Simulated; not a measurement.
# Mg2Si2, r2SCAN: a self-consistent calculation at fixed positions

Program: an electronic-structure code (development build), plane waves with its own PAW datasets. The cell is a known structure type with other elements put in, then strained and with its atoms displaced. It was generated, and needn't be a real material.

## Input

Lengths are in Å, energies in eV and positions fractional. Keys for the starting density, mixing and convergence are left out.

```yaml
crystal:
  lattice:
    - [4.12518, -0.039328, -0.012351]
    - [-0.039328, 4.121765, -0.023313]
    - [-0.011844, -0.022356, 3.960372]
  atoms:
    - { symbol: Mg, position: [0.005685, 0.507461, 0.497967] }
    - { symbol: Mg, position: [0.443346, 0.054206, 0.467999] }
    - { symbol: Si, position: [0.01214, 0.957259, 0.970508] }
    - { symbol: Si, position: [0.514708, 0.461781, 0.002944] }
kpoints:
  mp_grid: { grid: [5, 5, 5], shift: [0.0, 0.0, 0.5] }
magnetization:
  spin_polarized: false
scf:
  occupations: { method: gaussian, width: 0.0206 }
  lower_state_search: "off"
hamiltonian:
  pseudopotentials: { kind: paw }
  xc: r2scan
basis:
  ecutwfc: 500
```

## Result

- Free energy: -5129.8519 eV per cell, -1282.4630 eV per atom (its zero depends on the PAW datasets)
- Energy extrapolated to zero smearing: -5129.8516 eV per cell
- Valence electrons: 28
- k-points at the start of the run: 63
- Spin: not polarised

Electrons near each atom are the smooth valence density's integral over a sphere (radii in Å: Mg 1.40, Si 1.40). The spheres may overlap, only waves up to 11 Å⁻¹ are summed, and the values aren't ionic charges.

| Atom | Electrons |
|---|---|
| Mg 1 | 9.10 |
| Mg 2 | 9.17 |
| Si 3 | 3.24 |
| Si 4 | 3.25 |

Long-wave Fourier components of the smooth valence density, as its integral over the cell times exp(-iG·r), in electrons:

| h k l | d, Å | Re | Im |
|---|---|---|---|
| 1 0 0 | 4.125 | 0.51 | -3.10 |
| 0 1 0 | 4.121 | -0.48 | -2.28 |
| 0 0 1 | 3.960 | -11.9 | -1.37 |
| 1 -1 0 | 2.943 | -10.4 | -5.39 |
| 1 1 0 | 2.888 | -11.9 | 0.84 |
| 0 1 -1 | 2.872 | 1.04 | 3.01 |
| 1 0 -1 | 2.865 | -0.11 | 1.23 |
| 1 0 1 | 2.848 | -1.06 | 4.05 |
| 0 1 1 | 2.839 | -0.02 | 0.92 |
| 1 -1 1 | 2.367 | 10.8 | 4.92 |
| 1 -1 -1 | 2.358 | 12.4 | 2.74 |
| 1 1 -1 | 2.347 | 13.0 | -1.70 |
| 1 1 1 | 2.320 | 12.8 | 1.03 |
| 2 0 0 | 2.062 | 10.4 | 3.38 |

This state isn't known to be the ground state.
